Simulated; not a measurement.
# Rh3BLu, a composed functional: a self-consistent calculation at fixed positions

Program: an electronic-structure code (development build), plane waves with its own PAW datasets. The cell is strained, with displaced atoms. It was generated, and needn't be a real material.

## Input

Lengths are in Å, energies in eV and positions fractional. Keys for the starting density, mixing and convergence are left out.

```yaml
crystal:
  lattice:
    - [4.174902, 0.057305, 0.07926]
    - [0.057305, 4.183589, -0.079061]
    - [0.07926, -0.079061, 4.227613]
  atoms:
    - { symbol: Rh, position: [0.95679, 0.505712, 0.488117] }
    - { symbol: Rh, position: [0.552532, 0.037745, 0.479] }
    - { symbol: Rh, position: [0.481771, 0.456106, 0.012683] }
    - { symbol: B, position: [0.516607, 0.501867, 0.482514] }
    - { symbol: Lu, position: [0.017318, 0.960389, 0.947147] }
kpoints:
  mp_grid: { grid: [4, 4, 4], shift: [0.5, 0.0, 0.5] }
magnetization:
  spin_polarized: false
scf:
  occupations: { method: fermi_dirac }
  lower_state_search: "off"
hamiltonian:
  pseudopotentials: { kind: paw }
  xc: { exchange: r2scan, correlation: pbe }
basis:
  ecutwfc: 500
```

## Result

- Free energy: -34145.0595 eV per cell, -6829.0119 eV per atom (its zero depends on the PAW datasets)
- Energy extrapolated to zero smearing: -34145.0034 eV per cell
- Valence electrons: 79
- k-points at the start of the run: 32
- Spin: not polarised

Electrons near each atom are the smooth valence density's integral over a sphere (radii in Å: Rh 1.40, B 1.15, Lu 1.40). The spheres may overlap, only waves up to 11 Å⁻¹ are summed, and the values aren't ionic charges.

| Atom | Electrons |
|---|---|
| Rh 1 | 16.66 |
| Rh 2 | 16.61 |
| Rh 3 | 16.51 |
| B 4 | 3.73 |
| Lu 5 | 22.95 |

Long-wave Fourier components of the smooth valence density, as its integral over the cell times exp(-iG·r), in electrons:

| h k l | d, Å | Re | Im |
|---|---|---|---|
| 0 0 1 | 4.223 | 3.86 | 2.55 |
| 0 1 0 | 4.180 | 4.35 | -1.30 |
| 1 0 0 | 4.171 | 5.05 | 4.41 |
| 0 1 -1 | 3.030 | 9.08 | -2.67 |
| 1 0 1 | 3.026 | 7.82 | -2.37 |
| 1 1 0 | 2.996 | 8.77 | 9.58 |
| 0 1 1 | 2.915 | 5.14 | 8.91 |
| 1 0 -1 | 2.912 | 5.36 | -16.3 |
| 1 -1 0 | 2.912 | 7.02 | -9.99 |
| 1 -1 1 | 2.459 | 39.6 | 1.19 |
| 1 1 1 | 2.443 | 36.9 | 8.43 |
| 1 1 -1 | 2.443 | 36.9 | -2.86 |
| 1 -1 -1 | 2.339 | 34.7 | -9.49 |
| 0 0 2 | 2.111 | 32.3 | 10.1 |

This state isn't known to be the ground state.
